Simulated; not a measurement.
# Ti2Rh6, a composed functional: a self-consistent calculation at fixed positions

Program: an electronic-structure code (development build), plane waves with its own PAW datasets. The cell is a known structure type with other elements put in, at an estimated volume. It was generated, and needn't be a real material.

## Input

Lengths are in Å, energies in eV and positions fractional. Keys for the starting density, mixing and convergence are left out.

```yaml
crystal:
  lattice:
    - [5.429386, 0.0, 0.0]
    - [-2.714693, 4.701989, 0.0]
    - [0.0, 0.0, 4.331162]
  atoms:
    - { symbol: Ti, position: [0.3333, 0.6667, 0.25] }
    - { symbol: Ti, position: [0.6666, 0.3333, 0.75] }
    - { symbol: Rh, position: [0.833, 0.666, 0.25] }
    - { symbol: Rh, position: [0.167, 0.833, 0.75] }
    - { symbol: Rh, position: [0.334, 0.167, 0.25] }
    - { symbol: Rh, position: [0.167, 0.334, 0.75] }
    - { symbol: Rh, position: [0.833, 0.167, 0.25] }
    - { symbol: Rh, position: [0.666, 0.833, 0.75] }
kpoints:
  mp_grid: { grid: [2, 2, 3], shift: [0, 0, 0] }
magnetization:
  spin_polarized: false
scf:
  occupations: { method: cold, width: 0.2419 }
hamiltonian:
  pseudopotentials: { kind: paw }
  xc:
    exchange: pbe
    correlation: pbe
    exx: { coeff: 0.221, omega: 0.168 }
basis:
  ecutwfc: 420
```

## Result

The hybrid ran on the mesh above. Its free energy and density were then corrected to a 4×4×4 mesh, by adding the change that a PBE run showed between the two meshes.

- Free energy: -43431.0298 eV per cell, -5428.8787 eV per atom (its zero depends on the PAW datasets)
- Valence electrons: 126
- k-points at the start of the run: 6
- Spin: not polarised

Electrons near each atom are the smooth valence density's integral over a sphere (radii in Å: Ti 1.40, Rh 1.40). The spheres may overlap, only waves up to 11 Å⁻¹ are summed, and the values aren't ionic charges.

| Atom | Electrons |
|---|---|
| Ti 1 | 11.09 |
| Ti 2 | 11.09 |
| Rh 3 | 16.54 |
| Rh 4 | 16.54 |
| Rh 5 | 16.54 |
| Rh 6 | 16.54 |
| Rh 7 | 16.54 |
| Rh 8 | 16.54 |

Long-wave Fourier components of the smooth valence density, as the integral over the cell of the density times exp(-iG·r), in electrons:

| h k l | d, Å | Re | Im |
|---|---|---|---|
| 0 1 0 | 4.702 | 4.22 | 0.00 |
| 1 0 0 | 4.702 | 4.22 | 0.00 |
| 1 -1 0 | 4.702 | 4.22 | 0.00 |
| 0 1 1 | 3.186 | -6.50 | 0.00 |
| 0 1 -1 | 3.186 | 6.50 | 0.00 |
| 1 0 1 | 3.186 | 6.51 | 0.00 |
| 1 0 -1 | 3.186 | -6.51 | 0.00 |
| 1 -1 1 | 3.186 | -6.51 | 0.00 |
| 1 -1 -1 | 3.186 | 6.51 | 0.00 |
| 1 1 0 | 2.715 | -6.32 | 0.00 |
| 1 -2 0 | 2.715 | -6.32 | 0.00 |
| 2 -1 0 | 2.715 | -6.32 | 0.01 |
| 0 2 0 | 2.351 | -30.6 | 0.00 |
| 2 0 0 | 2.351 | -30.6 | 0.00 |

This state isn't known to be the ground state.
